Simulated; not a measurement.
# AgCrSe2, a composed functional: a self-consistent calculation at fixed positions

Program: an electronic-structure code (development build), plane waves with its own PAW datasets. The cell is a known structure type with other elements put in, at an estimated volume. It was generated, and needn't be a real material.

## Input

Lengths are in Å, energies in eV and positions fractional. Keys for the starting density, mixing and convergence are left out.

```yaml
crystal:
  lattice:
    - [1.84784, 3.200545, 0.0]
    - [-1.84784, 3.200545, 0.0]
    - [0.0, -2.133697, 7.214048]
  atoms:
    - { symbol: Ag, position: [0.156, 0.156, 0.468] }
    - { symbol: Cr, position: [0.0, 0.0, 0.0], spin: 3.0 }
    - { symbol: Se, position: [0.2713, 0.2713, 0.8139] }
    - { symbol: Se, position: [0.7341, 0.7341, 0.2023] }
kpoints:
  mp_grid: { grid: [3, 3, 2], shift: [0, 0, 0] }
magnetization:
  spin_polarized: true
scf:
  occupations: { method: fermi_dirac, width: 0.019 }
hamiltonian:
  pseudopotentials: { kind: paw }
  xc: { exchange: pbe, correlation: pbe, exx: { coeff: 0.111 } }
basis:
  ecutwfc: 420
```

## Result

The hybrid ran on the mesh above. Its free energy and density were then corrected to a 6×6×3 mesh, by adding the change that a PBE run showed between the two meshes.

- Free energy: -21910.2456 eV per cell, -5477.5614 eV per atom (its zero depends on the PAW datasets)
- Valence electrons: 65
- k-points at the start of the run: 8
- Spin: collinear
- Total spin moment of the cell: about 3.0 μB

Electrons near each atom are the smooth valence density's integral over a sphere (radii in Å: Ag 1.40, Cr 1.40, Se 1.40). The spheres may overlap, only waves up to 11 Å⁻¹ are summed, and the values aren't ionic charges. The spin moments are the program's own, from other spheres that don't overlap.

| Atom | Electrons | Spin moment, μB |
|---|---|---|
| Ag 1 | 17.95 | -0.01 |
| Cr 2 | 13.23 | 2.93 |
| Se 3 | 15.18 | -0.11 |
| Se 4 | 15.12 | -0.09 |

Long-wave Fourier components of the smooth valence density, as its integral over the cell times exp(-iG·r), in electrons:

| h k l | d, Å | Re | Im |
|---|---|---|---|
| 0 0 1 | 7.214 | 5.85 | -4.00 |
| 0 0 2 | 3.607 | 4.99 | 7.42 |
| 0 1 0 | 3.166 | 14.3 | -10.8 |
| 1 1 -1 | 3.166 | 14.3 | 10.8 |
| 1 0 0 | 3.166 | 14.3 | -10.8 |
| 0 1 -1 | 3.069 | -16.9 | 11.1 |
| 1 1 0 | 3.069 | -16.9 | -11.1 |
| 1 0 -1 | 3.069 | -16.9 | 11.1 |
| 0 1 1 | 2.755 | 18.6 | 7.10 |
| 1 0 1 | 2.755 | 18.6 | 7.10 |
| 1 1 -2 | 2.755 | 18.6 | -7.10 |
| 0 1 -2 | 2.573 | -0.27 | -11.9 |
| 1 0 -2 | 2.573 | -0.27 | -11.9 |
| 1 1 1 | 2.573 | -0.27 | 11.9 |

This state isn't known to be the ground state.
